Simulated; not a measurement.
# Ge3LaCo, a composed functional: a self-consistent calculation at fixed positions

Program: an electronic-structure code (development build), plane waves with its own PAW datasets. The cell is strained, with displaced atoms. It was generated, and needn't be a real material.

## Input

Lengths are in Å, energies in eV and positions fractional. Keys for the starting density, mixing and convergence are left out.

```yaml
crystal:
  lattice:
    - [0.049394, 4.41225, 0.038452]
    - [4.52393, 0.049394, -0.029025]
    - [2.319586, 2.187205, -4.920199]
  atoms:
    - { symbol: Ge, position: [0.75764, 0.771454, 0.467344] }
    - { symbol: La, position: [0.332518, 0.321488, 0.325032] }
    - { symbol: Ge, position: [0.589701, 0.085272, 0.809605] }
    - { symbol: Ge, position: [0.104974, 0.596126, 0.802275] }
    - { symbol: Co, position: [0.005167, 0.991155, 0.00868] }
kpoints:
  mp_grid: { grid: [3, 3, 2], shift: [0, 0, 0] }
magnetization:
  spin_polarized: false
scf:
  occupations: { method: fermi_dirac }
hamiltonian:
  pseudopotentials: { kind: paw }
  xc: { preset: r2scan0, exx: 0.274 }
basis:
  ecutwfc: 500
```

## Result

The hybrid ran on the mesh above. Its free energy and density were then corrected to a 5×5×4 mesh, by adding the change that an r2SCAN run showed between the two meshes.

- Free energy: -24300.4469 eV per cell, -4860.0894 eV per atom (its zero depends on the PAW datasets)
- Valence electrons: 70
- k-points at the start of the run: 10
- Spin: not polarised

Electrons near each atom are the smooth valence density's integral over a sphere (radii in Å: Ge 1.40, La 1.40, Co 1.39). The spheres may overlap, only waves up to 11 Å⁻¹ are summed, and the values aren't ionic charges.

| Atom | Electrons |
|---|---|
| Ge 1 | 13.02 |
| La 2 | 8.14 |
| Ge 3 | 12.95 |
| Ge 4 | 12.95 |
| Co 5 | 16.97 |

Long-wave Fourier components of the smooth valence density, as the integral over the cell of the density times exp(-iG·r), in electrons:

| h k l | d, Å | Re | Im |
|---|---|---|---|
| 0 0 1 | 4.924 | 8.40 | 12.8 |
| 0 1 1 | 4.131 | 11.5 | -6.17 |
| 0 1 0 | 4.089 | 13.8 | 7.14 |
| 1 0 0 | 4.053 | 11.4 | 4.64 |
| 1 0 1 | 3.999 | 13.2 | -7.79 |
| 1 1 1 | 3.194 | 7.41 | -0.38 |
| 1 -1 0 | 3.123 | 7.14 | 0.24 |
| 1 1 0 | 2.684 | -5.57 | 21.1 |
| 1 1 2 | 2.675 | -3.53 | -23.1 |
| 0 1 2 | 2.674 | 12.7 | 8.65 |
| 1 -1 -1 | 2.664 | -3.75 | 20.6 |
| 1 0 -1 | 2.656 | 11.5 | -8.25 |
| 0 1 -1 | 2.640 | 12.8 | -7.28 |
| 1 -1 1 | 2.612 | -5.22 | -23.1 |

This state isn't known to be the ground state. Spin polarisation was switched off, and a magnetic state may lie much lower.
